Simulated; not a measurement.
# Co, HSE06: a self-consistent calculation at fixed positions

Program: an electronic-structure code (development build), plane waves with its own PAW datasets. The system is an isolated atom, molecule or cluster in a periodic box.

## Input

Lengths are in Å, energies in eV and positions fractional. Keys for the starting density, mixing and convergence are left out.

```yaml
crystal:
  lattice:
    - [9.316709, 0.0, 0.0]
    - [0.0, 9.316709, 0.0]
    - [0.0, 0.0, 9.316709]
  atoms:
    - { symbol: Co, position: [0.5, 0.5, 0.5], spin: 3.0 }
kpoints:
  mp_grid: { grid: [1, 1, 1], shift: [0, 0, 0] }
magnetization:
  spin_polarized: true
scf:
  occupations: { method: fermi_dirac }
hamiltonian:
  pseudopotentials: { kind: paw }
  xc: hse06
basis:
  ecutwfc: 420
```

## Result

- Free energy: -5120.9296 eV per cell, -5120.9296 eV per atom (its zero depends on the PAW datasets)
- Energy extrapolated to zero smearing: -5120.9296 eV per cell
- Valence electrons: 17
- k-points at the start of the run: 1
- Spin: collinear
- Total spin moment of the cell: about 3.0 μB

Electrons near each atom are the smooth valence density's integral over a sphere (radii in Å: Co 1.39). The spheres may overlap, only waves up to 11 Å⁻¹ are summed, and the values aren't ionic charges. The spin moments are the program's own, from other spheres that don't overlap.

| Atom | Electrons | Spin moment, μB |
|---|---|---|
| Co 1 | 15.55 | 3.00 |

Long-wave Fourier components of the smooth valence density, as its integral over the cell times exp(-iG·r), in electrons:

| h k l | d, Å | Re | Im |
|---|---|---|---|
| 0 0 1 | 9.317 | -16.3 | 0.00 |
| 0 1 0 | 9.317 | -16.3 | 0.00 |
| 1 0 0 | 9.317 | -16.3 | 0.00 |
| 0 1 1 | 6.588 | 15.6 | 0.00 |
| 0 1 -1 | 6.588 | 15.6 | 0.00 |
| 1 0 1 | 6.588 | 15.6 | 0.00 |
| 1 0 -1 | 6.588 | 15.6 | 0.00 |
| 1 1 0 | 6.588 | 15.6 | 0.00 |
| 1 -1 0 | 6.588 | 15.6 | 0.00 |
| 1 1 1 | 5.379 | -15.1 | 0.00 |
| 1 1 -1 | 5.379 | -15.1 | 0.00 |
| 1 -1 1 | 5.379 | -15.1 | 0.00 |
| 1 -1 -1 | 5.379 | -15.1 | 0.00 |
| 0 0 2 | 4.658 | 14.6 | 0.00 |

This state isn't known to be the ground state.
